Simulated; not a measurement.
# Mn2Pd4Sb2, r2SCAN: a self-consistent calculation at fixed positions

Program: an electronic-structure code (development build), plane waves with its own PAW datasets. The cell is strained, with displaced atoms. It was generated, and needn't be a real material.

## Input

Lengths are in Å, energies in eV and positions fractional. Keys for the starting density, mixing and convergence are left out.

```yaml
crystal:
  lattice:
    - [-3.163042, 0.013834, 3.176106]
    - [3.178297, -0.003987, 3.191362]
    - [-0.017821, 6.376454, 0.009847]
  atoms:
    - { symbol: Mn, position: [0.061218, 0.005485, 0.026623] }
    - { symbol: Mn, position: [0.521805, 0.498191, 0.515733] }
    - { symbol: Pd, position: [0.044076, 0.467059, 0.252283] }
    - { symbol: Pd, position: [0.535697, 0.946696, 0.777693] }
    - { symbol: Pd, position: [0.990475, 0.508878, 0.754951] }
    - { symbol: Pd, position: [0.457188, 0.071174, 0.251711] }
    - { symbol: Sb, position: [0.984273, 0.031912, 0.494842] }
    - { symbol: Sb, position: [0.477291, 0.541157, 0.016264] }
kpoints:
  mp_grid: { grid: [4, 4, 3], shift: [0.5, 0.5, 0.5] }
magnetization:
  spin_polarized: false
scf:
  occupations: { method: fermi_dirac, width: 0.0265 }
  lower_state_search: "off"
hamiltonian:
  pseudopotentials: { kind: paw }
  xc: r2scan
basis:
  ecutwfc: 500
```

## Result

- Free energy: -48744.9171 eV per cell, -6093.1146 eV per atom (its zero depends on the PAW datasets)
- Energy extrapolated to zero smearing: -48744.9042 eV per cell
- Valence electrons: 132
- k-points at the start of the run: 24
- Spin: not polarised

Electrons near each atom are the smooth valence density's integral over a sphere (radii in Å: Mn 1.40, Pd 1.40, Sb 1.40). The spheres may overlap, only waves up to 11 Å⁻¹ are summed, and the values aren't ionic charges.

| Atom | Electrons |
|---|---|
| Mn 1 | 14.55 |
| Mn 2 | 14.33 |
| Pd 3 | 17.67 |
| Pd 4 | 17.53 |
| Pd 5 | 17.42 |
| Pd 6 | 17.68 |
| Sb 7 | 13.24 |
| Sb 8 | 13.41 |

Long-wave Fourier components of the smooth valence density, as the integral over the cell of the density times exp(-iG·r), in electrons:

| h k l | d, Å | Re | Im |
|---|---|---|---|
| 0 0 1 | 6.376 | 2.73 | -2.90 |
| 0 1 0 | 4.504 | -1.80 | -3.65 |
| 1 0 0 | 4.482 | -0.41 | -7.29 |
| 0 1 -1 | 3.682 | 18.4 | 7.57 |
| 1 0 1 | 3.678 | -12.1 | -9.45 |
| 0 1 1 | 3.676 | -8.58 | 3.02 |
| 1 0 -1 | 3.656 | 11.8 | -6.01 |
| 0 0 2 | 3.188 | -8.99 | -1.43 |
| 1 1 0 | 3.184 | -9.57 | -6.22 |
| 1 -1 0 | 3.171 | -4.26 | 3.78 |
| 1 1 1 | 2.852 | 0.45 | -4.87 |
| 1 -1 1 | 2.845 | -9.43 | -3.93 |
| 1 1 -1 | 2.845 | -6.32 | -1.54 |
| 1 -1 -1 | 2.833 | 4.03 | 3.62 |

This state isn't known to be the ground state. Spin polarisation was switched off, and a magnetic state may lie much lower.
